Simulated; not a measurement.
# Ru2Li2, PBEsol: a self-consistent calculation at fixed positions

Program: an electronic-structure code (development build), plane waves with its own PAW datasets. The cell is a known structure type with other elements put in, at an estimated volume. It was generated, and needn't be a real material.

## Input

Lengths are in Å, energies in eV and positions fractional. Keys for the starting density, mixing and convergence are left out.

```yaml
crystal:
  lattice:
    - [0.0, 3.11540788, 3.11540788]
    - [3.11540788, 0.0, 3.11540788]
    - [3.11540788, 3.11540788, 0.0]
  atoms:
    - { symbol: Ru, position: [0.5, 0.5, 0.5], spin: 2, spin_axis: [0.54491, 0.68157, 0.4884] }
    - { symbol: Ru, position: [0.75, 0.75, 0.75], spin: 2, spin_axis: [0.77832, -0.22291, -0.58697] }
    - { symbol: Li, position: [0.0, 0.0, 0.0] }
    - { symbol: Li, position: [0.25, 0.25, 0.25] }
kpoints:
  mp_grid: { grid: [5, 5, 5], shift: [0.0, 0.0, 0.0] }
magnetization:
  noncollinear: true
  spin_orbit: false
scf:
  occupations: { method: fermi_dirac }
hamiltonian:
  pseudopotentials: { kind: paw }
  xc: pbesol
basis:
  ecutwfc: 420
```

## Result

- Free energy: -12037.6038 eV per cell, -3009.4009 eV per atom (its zero depends on the PAW datasets)
- Energy extrapolated to zero smearing: -12037.5523 eV per cell
- Valence electrons: 38
- k-points at the start of the run: 10
- Spin: spinor wavefunctions, with every site's spin moment under 0.01 μB

Electrons near each atom are the smooth valence density's integral over a sphere (radii in Å: Ru 1.40, Li 1.40). The spheres may overlap, only waves up to 11 Å⁻¹ are summed, and the values aren't ionic charges.

| Atom | Electrons |
|---|---|
| Ru 1 | 14.91 |
| Ru 2 | 14.91 |
| Li 3 | 2.91 |
| Li 4 | 2.91 |

Long-wave Fourier components of the smooth valence density, as its integral over the cell times exp(-iG·r), in electrons:

| h k l | d, Å | Re | Im |
|---|---|---|---|
| 0 0 1 | 3.597 | -9.01 | 9.01 |
| 0 1 0 | 3.597 | -9.01 | 9.01 |
| 1 0 0 | 3.597 | -9.01 | 9.01 |
| 1 1 1 | 3.597 | -9.01 | -9.01 |
| 0 1 -1 | 2.203 | 16.5 | 0.00 |
| 1 0 -1 | 2.203 | 16.5 | 0.00 |
| 1 1 2 | 2.203 | 16.5 | 0.00 |
| 1 -1 0 | 2.203 | 16.5 | 0.00 |
| 1 2 1 | 2.203 | 16.5 | 0.00 |
| 2 1 1 | 2.203 | 16.5 | 0.00 |
| 0 1 2 | 1.879 | -3.69 | -3.69 |
| 0 2 1 | 1.879 | -3.69 | -3.69 |
| 1 0 2 | 1.879 | -3.69 | -3.69 |
| 1 1 -1 | 1.879 | -3.69 | 3.69 |

This state isn't known to be the ground state.
